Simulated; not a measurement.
# GdPb3, a composed functional: a self-consistent calculation at fixed positions

Program: an electronic-structure code (development build), plane waves with its own PAW datasets. The cell is a known structure type with other elements put in, at an estimated volume. It was generated, and needn't be a real material.

## Input

Lengths are in Å, energies in eV and positions fractional. Keys for the starting density, mixing and convergence are left out.

```yaml
crystal:
  lattice:
    - [4.773115, 0.0, 0.0]
    - [0.0, 4.773115, 0.0]
    - [0.0, 0.0, 4.773115]
  atoms:
    - { symbol: Gd, position: [0.0, 0.0, 0.0] }
    - { symbol: Pb, position: [0.0, 0.5, 0.5] }
    - { symbol: Pb, position: [0.5, 0.0, 0.5] }
    - { symbol: Pb, position: [0.5, 0.5, 0.0] }
kpoints:
  mp_grid: { grid: [4, 4, 4], shift: [0.0, 0.0, 0.0] }
magnetization:
  spin_polarized: false
scf:
  occupations: { method: cold, width: 0.1672 }
  lower_state_search: "off"
hamiltonian:
  pseudopotentials: { kind: paw }
  xc: { exchange: { pbe: 0.84, b88: 0.16 }, correlation: pbe }
basis:
  ecutwfc: 420
```

## Result

- Free energy: -45071.1499 eV per cell, -11267.7875 eV per atom (its zero depends on the PAW datasets)
- Energy extrapolated to zero smearing: -45071.0986 eV per cell
- Valence electrons: 60
- k-points at the start of the run: 10
- Spin: not polarised

Electrons near each atom are the smooth valence density's integral over a sphere (radii in Å: Gd 1.40, Pb 1.40). The spheres may overlap, only waves up to 11 Å⁻¹ are summed, and the values aren't ionic charges.

| Atom | Electrons |
|---|---|
| Gd 1 | 15.88 |
| Pb 2 | 12.09 |
| Pb 3 | 12.09 |
| Pb 4 | 12.09 |

Long-wave Fourier components of the smooth valence density, as its integral over the cell times exp(-iG·r), in electrons:

| h k l | d, Å | Re | Im |
|---|---|---|---|
| 0 0 1 | 4.773 | 3.47 | 0.00 |
| 0 1 0 | 4.773 | 3.47 | 0.00 |
| 1 0 0 | 4.773 | 3.47 | 0.00 |
| 0 1 1 | 3.375 | 3.11 | 0.00 |
| 0 1 -1 | 3.375 | 3.11 | 0.00 |
| 1 0 1 | 3.375 | 3.11 | 0.00 |
| 1 0 -1 | 3.375 | 3.11 | 0.00 |
| 1 1 0 | 3.375 | 3.11 | 0.00 |
| 1 -1 0 | 3.375 | 3.11 | 0.00 |
| 1 1 1 | 2.756 | 30.1 | 0.00 |
| 1 1 -1 | 2.756 | 30.1 | 0.00 |
| 1 -1 1 | 2.756 | 30.1 | 0.00 |
| 1 -1 -1 | 2.756 | 30.1 | 0.00 |
| 0 0 2 | 2.387 | 25.3 | 0.00 |

A later search on this cell and these settings reached a state 3.6 meV per atom lower, so the state above isn't the ground state.
